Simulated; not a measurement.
# Cd2Mg2C4NO11, r2SCAN: a self-consistent calculation at fixed positions

Program: an electronic-structure code (development build), plane waves with its own PAW datasets. The cell is a crystal's, with a point defect. It was generated, and needn't be a real material.

## Input

Lengths are in Å, energies in eV and positions fractional. Keys for the starting density, mixing and convergence are left out.

```yaml
crystal:
  lattice:
    - [4.447859, 2.737872, -5.152879]
    - [-2.3533, 4.242509, -0.04675]
    - [2.336056, 1.345298, 5.243109]
  atoms:
    - { symbol: Cd, position: [0.999916, 0.002661, 0.001799] }
    - { symbol: Cd, position: [0.501668, 0.500154, 0.500094] }
    - { symbol: Mg, position: [0.993533, 0.506475, 0.497138] }
    - { symbol: Mg, position: [0.498181, 0.005636, 0.003114] }
    - { symbol: C, position: [0.260074, 0.497544, 0.988263] }
    - { symbol: C, position: [0.75611, 0.009893, 0.481629] }
    - { symbol: C, position: [0.237023, 0.993199, 0.511968] }
    - { symbol: C, position: [0.744519, 0.500485, 0.007238] }
    - { symbol: "N", position: [0.465545, 0.232023, 0.302982] }
    - { symbol: O, position: [0.966205, 0.728002, 0.798622] }
    - { symbol: O, position: [0.235916, 0.995376, 0.069095] }
    - { symbol: O, position: [0.733927, 0.505896, 0.575763] }
    - { symbol: O, position: [0.458883, 0.776827, 0.297548] }
    - { symbol: O, position: [0.970287, 0.279002, 0.804337] }
    - { symbol: O, position: [0.040438, 0.27763, 0.201782] }
    - { symbol: O, position: [0.542567, 0.778455, 0.697162] }
    - { symbol: O, position: [0.269577, 0.507299, 0.434871] }
    - { symbol: O, position: [0.769945, 0.006796, 0.925494] }
    - { symbol: O, position: [0.03658, 0.725191, 0.202949] }
    - { symbol: O, position: [0.538356, 0.229244, 0.694066] }
kpoints:
  mp_grid: { grid: [3, 4, 3], shift: [0.5, 0.5, 0.5] }
magnetization:
  spin_polarized: false
scf:
  occupations: { method: fermi_dirac, width: 0.0549 }
  lower_state_search: "off"
hamiltonian:
  pseudopotentials: { kind: paw }
  xc: r2scan
total_charge: -2
basis:
  ecutwfc: 500
```

## Result

- Free energy: -27937.7665 eV per cell, -1396.8883 eV per atom (its zero depends on the PAW datasets)
- Energy extrapolated to zero smearing: -27937.7199 eV per cell
- Valence electrons: 149
- k-points at the start of the run: 18
- Spin: not polarised

Electrons near each atom are the smooth valence density's integral over a sphere (radii in Å: Cd 1.40, Mg 1.40, C 1.06, N 1.02, O 0.95). The spheres may overlap, only waves up to 11 Å⁻¹ are summed, and the values aren't ionic charges.

| Atom | Electrons |
|---|---|
| Cd 1 | 23.25 |
| Cd 2 | 23.53 |
| Mg 3 | 9.30 |
| Mg 4 | 9.28 |
| C 5 | 2.92 |
| C 6 | 2.93 |
| C 7 | 2.90 |
| C 8 | 2.90 |
| N 9 | 4.89 |
| O 10 | 5.73 |
| O 11 | 5.91 |
| O 12 | 5.95 |
| O 13 | 5.74 |
| O 14 | 5.75 |
| O 15 | 5.73 |
| O 16 | 5.74 |
| O 17 | 5.94 |
| O 18 | 5.97 |
| O 19 | 5.74 |
| O 20 | 5.79 |

Long-wave Fourier components of the smooth valence density, as its integral over the cell times exp(-iG·r), in electrons:

| h k l | d, Å | Re | Im |
|---|---|---|---|
| 1 0 0 | 6.995 | 1.17 | 0.40 |
| 0 0 1 | 5.625 | -0.03 | 0.81 |
| 1 0 -1 | 5.211 | 49.3 | 0.03 |
| 0 1 0 | 4.848 | -0.43 | 1.11 |
| 1 1 0 | 4.062 | 12.8 | -0.98 |
| 1 -1 0 | 3.911 | 11.1 | 0.12 |
| 1 0 1 | 3.856 | 11.7 | -1.70 |
| 0 1 1 | 3.692 | 51.9 | -1.76 |
| 0 1 -1 | 3.652 | 49.5 | -1.30 |
| 1 1 -1 | 3.585 | 0.53 | 0.44 |
| 1 -1 -1 | 3.514 | -1.15 | -0.26 |
| 2 0 0 | 3.498 | 48.6 | -0.49 |
| 2 0 -1 | 3.473 | -0.18 | 0.35 |
| 1 1 1 | 3.062 | -1.22 | -0.79 |

This state isn't known to be the ground state.
